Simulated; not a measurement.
# Ba2Hg2Ge2Se8, r2SCAN: a self-consistent calculation at fixed positions

Program: an electronic-structure code (development build), plane waves with its own PAW datasets. The cell is a slab in vacuum. It was generated, and needn't be a real material.

## Input

Lengths are in Å, energies in eV and positions fractional. Keys for the starting density, mixing and convergence are left out.

```yaml
crystal:
  lattice:
    - [6.45534, 0.0, 0.0]
    - [0.210063, -11.297734, 0.0]
    - [0.0, 0.0, 21.96658087]
  atoms:
    - { symbol: Ba, position: [0.698001, 0.002342, 0.52396243] }
    - { symbol: Ba, position: [0.66041, 0.473294, 0.53404053] }
    - { symbol: Hg, position: [0.170878, 0.737079, 0.60447269] }
    - { symbol: Hg, position: [0.12283, 0.238235, 0.43876321] }
    - { symbol: Ge, position: [0.109491, 0.728888, 0.45165757] }
    - { symbol: Ge, position: [0.292276, 0.260868, 0.60030311] }
    - { symbol: Se, position: [0.880801, 0.399177, 0.39136134] }
    - { symbol: Se, position: [0.196219, 0.578081, 0.52306706] }
    - { symbol: Se, position: [0.894355, 0.087271, 0.38316438] }
    - { symbol: Se, position: [0.175909, 0.904455, 0.50786014] }
    - { symbol: Se, position: [0.744218, 0.740811, 0.45203838] }
    - { symbol: Se, position: [0.461918, 0.227505, 0.50857656] }
    - { symbol: Se, position: [0.70842, 0.76073, 0.61683562] }
    - { symbol: Se, position: [0.960697, 0.261246, 0.58277943] }
kpoints:
  mp_grid: { grid: [3, 2, 1], shift: [0.5, 0.5, 0.0] }
magnetization:
  spin_polarized: false
scf:
  occupations: { method: fermi_dirac }
hamiltonian:
  pseudopotentials: { kind: paw }
  xc: r2scan
basis:
  ecutwfc: 500
efield:
  axis: 3
  dipole_correction: true
  amplitude: -0.178
```

## Result

- Free energy: -92019.5354 eV per cell, -6572.8240 eV per atom (its zero depends on the PAW datasets)
- Energy extrapolated to zero smearing: -92019.3882 eV per cell
- Valence electrons: 216
- k-points at the start of the run: 3
- Spin: not polarised

Electrons near each atom are the smooth valence density's integral over a sphere (radii in Å: Ba 1.40, Hg 1.40, Ge 1.40, Se 1.40). The spheres may overlap, only waves up to 11 Å⁻¹ are summed, and the values aren't ionic charges.

| Atom | Electrons |
|---|---|
| Ba 1 | 7.32 |
| Ba 2 | 7.33 |
| Hg 3 | 18.46 |
| Hg 4 | 18.56 |
| Ge 5 | 12.91 |
| Ge 6 | 13.02 |
| Se 7 | 14.73 |
| Se 8 | 15.09 |
| Se 9 | 14.73 |
| Se 10 | 15.00 |
| Se 11 | 14.91 |
| Se 12 | 15.19 |
| Se 13 | 14.76 |
| Se 14 | 15.18 |

Long-wave Fourier components of the smooth valence density, as its integral over the cell times exp(-iG·r), in electrons:

| h k l | d, Å | Re | Im |
|---|---|---|---|
| 0 0 1 | 21.967 | -190 | 9.32 |
| 0 1 0 | 11.298 | -1.61 | -2.82 |
| 0 0 2 | 10.983 | 123 | -13.8 |
| 0 1 1 | 10.047 | -14.9 | -1.88 |
| 0 1 -1 | 10.047 | 18.1 | 5.65 |
| 0 1 2 | 7.875 | 20.5 | 6.74 |
| 0 1 -2 | 7.875 | -22.7 | -4.93 |
| 0 0 3 | 7.322 | -45.5 | 11.3 |
| 1 0 0 | 6.454 | 50.6 | -13.7 |
| 1 0 1 | 6.192 | -26.4 | 1.30 |
| 1 0 -1 | 6.192 | -56.9 | 31.2 |
| 0 1 3 | 6.144 | -11.7 | -10.9 |
| 0 1 -3 | 6.144 | 10.9 | 0.32 |
| 1 1 0 | 5.650 | -4.29 | 1.94 |

This state isn't known to be the ground state.
